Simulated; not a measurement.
# SrCd4Sb2, PBE: a self-consistent calculation at fixed positions

Program: an electronic-structure code (development build), plane waves with its own PAW datasets. The cell is a known structure type with other elements put in, then strained and with its atoms displaced. It was generated, and needn't be a real material.

## Input

Lengths are in Å, energies in eV and positions fractional. Keys for the starting density, mixing and convergence are left out.

```yaml
crystal:
  lattice:
    - [4.971103, -0.125015, 0.263724]
    - [-2.593818, 4.362142, -0.19186]
    - [0.536326, -2.98835, 9.158588]
  atoms:
    - { symbol: Sr, position: [0.021722, 0.019849, 0.007678] }
    - { symbol: Cd, position: [0.131036, 0.272812, 0.428318] }
    - { symbol: Cd, position: [0.868767, 0.697358, 0.586457] }
    - { symbol: Cd, position: [0.411702, 0.852708, 0.305105] }
    - { symbol: Cd, position: [0.580804, 0.116561, 0.685423] }
    - { symbol: Sb, position: [0.242316, 0.515522, 0.762698] }
    - { symbol: Sb, position: [0.74609, 0.513521, 0.239812] }
kpoints:
  mp_grid: { grid: [4, 5, 2], shift: [0.5, 0.0, 0.0] }
magnetization:
  spin_polarized: false
scf:
  occupations: { method: fermi_dirac }
  lower_state_search: "off"
hamiltonian:
  pseudopotentials: { kind: paw }
  xc: pbe
basis:
  ecutwfc: 420
```

## Result

- Free energy: -49531.7187 eV per cell, -7075.9598 eV per atom (its zero depends on the PAW datasets)
- Energy extrapolated to zero smearing: -49531.6593 eV per cell
- Valence electrons: 120
- k-points at the start of the run: 20
- Spin: not polarised

Electrons near each atom are the smooth valence density's integral over a sphere (radii in Å: Sr 1.40, Cd 1.40, Sb 1.40). The spheres may overlap, only waves up to 11 Å⁻¹ are summed, and the values aren't ionic charges.

| Atom | Electrons |
|---|---|
| Sr 1 | 7.97 |
| Cd 2 | 18.71 |
| Cd 3 | 18.71 |
| Cd 4 | 18.74 |
| Cd 5 | 18.75 |
| Sb 6 | 13.12 |
| Sb 7 | 13.12 |

Long-wave Fourier components of the smooth valence density, as its integral over the cell times exp(-iG·r), in electrons:

| h k l | d, Å | Re | Im |
|---|---|---|---|
| 0 0 1 | 9.079 | -36.4 | 0.69 |
| 0 0 2 | 4.540 | -22.5 | -3.39 |
| 1 -1 1 | 4.300 | 1.31 | -3.55 |
| 0 1 -1 | 4.258 | -3.83 | 0.65 |
| 1 -1 0 | 4.256 | -7.10 | 0.44 |
| 1 0 0 | 4.199 | 0.59 | -1.49 |
| 0 1 0 | 4.069 | -1.89 | 2.60 |
| 1 0 -1 | 3.930 | 1.35 | -2.00 |
| 1 0 1 | 3.702 | -7.12 | 0.61 |
| 0 1 -2 | 3.671 | -1.73 | -6.97 |
| 1 -1 2 | 3.599 | 6.17 | 1.09 |
| 1 -1 -1 | 3.522 | 1.32 | 3.87 |
| 0 1 1 | 3.335 | 8.63 | 0.51 |
| 1 0 -2 | 3.211 | 3.09 | -1.29 |

This state isn't known to be the ground state.
